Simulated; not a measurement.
# NTlLi, a composed functional: a self-consistent calculation at fixed positions

Program: an electronic-structure code (development build), plane waves with its own PAW datasets. The cell is a known structure type with other elements put in, then strained and with its atoms displaced. It was generated, and needn't be a real material.

## Input

Lengths are in Å, energies in eV and positions fractional. Keys for the starting density, mixing and convergence are left out.

```yaml
crystal:
  lattice:
    - [-0.003834, 2.784919, 2.765425]
    - [2.805246, -0.024213, 2.785805]
    - [2.779006, 2.779058, 0.002027]
  atoms:
    - { symbol: "N", position: [0.049687, 0.965098, 0.835862] }
    - { symbol: Tl, position: [0.71408, 0.77377, 0.730686] }
    - { symbol: Li, position: [0.307628, 0.163773, 0.145006] }
kpoints:
  mp_grid: { grid: [6, 6, 6], shift: [0.5, 0.5, 0.5] }
magnetization:
  spin_polarized: false
scf:
  occupations: { method: fermi_dirac }
  lower_state_search: "off"
hamiltonian:
  pseudopotentials: { kind: paw }
  xc: { exchange: rpw86, correlation: pbe }
basis:
  ecutwfc: 420
```

## Result

- Free energy: -12119.1170 eV per cell, -4039.7057 eV per atom (its zero depends on the PAW datasets)
- Energy extrapolated to zero smearing: -12119.0984 eV per cell
- Valence electrons: 21
- k-points at the start of the run: 108
- Spin: not polarised

Electrons near each atom are the smooth valence density's integral over a sphere (radii in Å: N 1.02, Tl 1.40, Li 1.40). The spheres may overlap, only waves up to 11 Å⁻¹ are summed, and the values aren't ionic charges.

| Atom | Electrons |
|---|---|
| N 1 | 4.74 |
| Tl 2 | 11.54 |
| Li 3 | 3.12 |

Long-wave Fourier components of the smooth valence density, as its integral over the cell times exp(-iG·r), in electrons:

| h k l | d, Å | Re | Im |
|---|---|---|---|
| 0 1 0 | 3.246 | 5.70 | 6.52 |
| 1 0 0 | 3.214 | 1.15 | 4.29 |
| 1 1 1 | 3.209 | 2.21 | -2.99 |
| 0 0 1 | 3.206 | 2.15 | 8.93 |
| 1 0 1 | 2.794 | -5.25 | -0.55 |
| 0 1 1 | 2.794 | -5.96 | 1.58 |
| 1 1 0 | 2.775 | -4.83 | -1.12 |
| 1 -1 0 | 1.986 | 6.11 | -0.79 |
| 1 2 1 | 1.977 | 4.78 | 3.43 |
| 0 1 -1 | 1.975 | 6.38 | -2.54 |
| 1 1 2 | 1.965 | 2.86 | 4.36 |
| 2 1 1 | 1.962 | 6.30 | 3.38 |
| 1 0 -1 | 1.961 | 4.83 | -2.69 |
| 0 2 1 | 1.693 | -1.67 | -1.46 |

This state isn't known to be the ground state.
